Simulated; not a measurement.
# Pb4I4F4, r2SCAN: a self-consistent calculation at fixed positions

Program: an electronic-structure code (development build), plane waves with its own PAW datasets. The cell is a slab in vacuum. It was generated, and needn't be a real material.

## Input

Lengths are in Å, energies in eV and positions fractional. Keys for the starting density, mixing and convergence are left out.

```yaml
crystal:
  lattice:
    - [8.913635, 0.0, 0.0]
    - [-0.239972, 4.079327, 0.0]
    - [0.0, 0.0, 20.798324]
  atoms:
    - { symbol: Pb, position: [0.166892, 0.312485, 0.140719] }
    - { symbol: Pb, position: [0.16523, 0.440469, 0.354721] }
    - { symbol: Pb, position: [0.84321, 0.848698, 0.052912] }
    - { symbol: Pb, position: [0.833874, 0.856395, 0.248546] }
    - { symbol: I, position: [0.68112, 0.307131, 0.148203] }
    - { symbol: I, position: [0.673674, 0.429357, 0.342382] }
    - { symbol: I, position: [0.343846, 0.773984, 0.060764] }
    - { symbol: I, position: [0.376473, 0.869205, 0.250333] }
    - { symbol: F, position: [0.984928, 0.78188, 0.151483] }
    - { symbol: F, position: [0.010068, 0.929648, 0.342354] }
    - { symbol: F, position: [0.004578, 0.240585, 0.052358] }
    - { symbol: F, position: [0.009068, 0.412061, 0.244279] }
kpoints:
  mp_grid: { grid: [2, 5, 1], shift: [0.0, 0.5, 0.0] }
magnetization:
  spin_polarized: false
scf:
  occupations: { method: gaussian, width: 0.018 }
  lower_state_search: "off"
hamiltonian:
  pseudopotentials: { kind: paw }
  xc: r2scan
basis:
  ecutwfc: 500
```

## Result

- Free energy: -81039.7419 eV per cell, -6753.3118 eV per atom (its zero depends on the PAW datasets)
- Energy extrapolated to zero smearing: -81039.7419 eV per cell
- Valence electrons: 152
- k-points at the start of the run: 6
- Spin: not polarised

Electrons near each atom are the smooth valence density's integral over a sphere (radii in Å: Pb 1.40, I 1.40, F 0.96). The spheres may overlap, only waves up to 11 Å⁻¹ are summed, and the values aren't ionic charges.

| Atom | Electrons |
|---|---|
| Pb 1 | 11.83 |
| Pb 2 | 11.67 |
| Pb 3 | 11.86 |
| Pb 4 | 11.84 |
| I 5 | 15.14 |
| I 6 | 15.13 |
| I 7 | 15.14 |
| I 8 | 15.07 |
| F 9 | 6.71 |
| F 10 | 6.68 |
| F 11 | 6.75 |
| F 12 | 6.69 |

Long-wave Fourier components of the smooth valence density, as the integral over the cell of the density times exp(-iG·r), in electrons:

| h k l | d, Å | Re | Im |
|---|---|---|---|
| 0 0 1 | 20.798 | 36.9 | -111 |
| 0 0 2 | 10.399 | -30.8 | -25.1 |
| 1 0 0 | 8.898 | 19.2 | 3.49 |
| 1 0 1 | 8.181 | 9.90 | -14.4 |
| 1 0 -1 | 8.181 | 1.14 | 11.2 |
| 0 0 3 | 6.933 | 17.0 | -16.8 |
| 1 0 2 | 6.761 | -1.64 | -9.05 |
| 1 0 -2 | 6.761 | 0.57 | -1.98 |
| 1 0 3 | 5.469 | -1.53 | -7.26 |
| 1 0 -3 | 5.469 | 5.97 | 4.66 |
| 0 0 4 | 5.200 | -14.1 | -34.2 |
| 1 0 4 | 4.489 | -7.89 | -4.90 |
| 1 0 -4 | 4.489 | -2.13 | 0.55 |
| 2 0 0 | 4.449 | -14.6 | 4.45 |

This state isn't known to be the ground state.
